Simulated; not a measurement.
# Au6Co6K2, r2SCAN: a self-consistent calculation at fixed positions

Program: an electronic-structure code (development build), plane waves with its own PAW datasets. The cell is a known structure type with other elements put in, at an estimated volume. It was generated, and needn't be a real material.

## Input

Lengths are in Å, energies in eV and positions fractional. Keys for the starting density, mixing and convergence are left out.

```yaml
crystal:
  lattice:
    - [4.255203, 0.0, 0.0]
    - [0.0, 6.991316, 0.0]
    - [0.0, 0.0, 8.462663]
  atoms:
    - { symbol: Au, position: [0.25, 0.25, 0.07099] }
    - { symbol: Au, position: [0.75, 0.75, 0.92901] }
    - { symbol: Au, position: [0.25, 0.53952, 0.5809] }
    - { symbol: Au, position: [0.25, 0.96048, 0.5809] }
    - { symbol: Au, position: [0.75, 0.46048, 0.4191] }
    - { symbol: Au, position: [0.75, 0.03952, 0.4191] }
    - { symbol: Co, position: [0.25, 0.25, 0.386] }
    - { symbol: Co, position: [0.75, 0.75, 0.614] }
    - { symbol: Co, position: [0.25, 0.5466, 0.87845] }
    - { symbol: Co, position: [0.25, 0.9534, 0.87845] }
    - { symbol: Co, position: [0.75, 0.4534, 0.12155] }
    - { symbol: Co, position: [0.75, 0.0466, 0.12155] }
    - { symbol: K, position: [0.25, 0.75, 0.2598] }
    - { symbol: K, position: [0.75, 0.25, 0.7402] }
kpoints:
  mp_grid: { grid: [4, 3, 2], shift: [0.0, 0.5, 0.0] }
magnetization:
  spin_polarized: false
scf:
  occupations: { method: fermi_dirac }
  lower_state_search: "off"
hamiltonian:
  pseudopotentials: { kind: paw }
  xc: r2scan
basis:
  ecutwfc: 500
```

## Result

- Free energy: -112843.9647 eV per cell, -8060.2832 eV per atom (its zero depends on the PAW datasets)
- Energy extrapolated to zero smearing: -112843.4282 eV per cell
- Valence electrons: 234
- k-points at the start of the run: 12
- Spin: not polarised

Electrons near each atom are the smooth valence density's integral over a sphere (radii in Å: Au 1.40, Co 1.39, K 1.40). The spheres may overlap, only waves up to 11 Å⁻¹ are summed, and the values aren't ionic charges.

| Atom | Electrons |
|---|---|
| Au 1 | 18.01 |
| Au 2 | 18.01 |
| Au 3 | 18.12 |
| Au 4 | 18.12 |
| Au 5 | 18.12 |
| Au 6 | 18.12 |
| Co 7 | 16.54 |
| Co 8 | 16.54 |
| Co 9 | 16.36 |
| Co 10 | 16.36 |
| Co 11 | 16.36 |
| Co 12 | 16.36 |
| K 13 | 7.96 |
| K 14 | 7.96 |

Long-wave Fourier components of the smooth valence density, as its integral over the cell times exp(-iG·r), in electrons:

| h k l | d, Å | Re | Im |
|---|---|---|---|
| 0 0 1 | 8.463 | -8.56 | 0.00 |
| 0 1 1 | 5.390 | -39.7 | 0.00 |
| 0 1 -1 | 5.390 | 39.7 | 0.00 |
| 0 0 2 | 4.231 | 43.2 | 0.00 |
| 1 0 1 | 3.802 | 23.2 | 0.00 |
| 1 0 -1 | 3.802 | -23.2 | 0.00 |
| 1 1 0 | 3.635 | -13.6 | 0.00 |
| 1 -1 0 | 3.635 | 13.6 | 0.00 |
| 0 1 2 | 3.620 | 0.12 | 0.00 |
| 0 1 -2 | 3.620 | -0.12 | 0.00 |
| 0 2 0 | 3.496 | 26.5 | 0.00 |
| 1 1 1 | 3.340 | -3.59 | 0.00 |
| 1 1 -1 | 3.340 | -3.59 | 0.00 |
| 1 -1 1 | 3.340 | 3.59 | 0.00 |

This state isn't known to be the ground state.
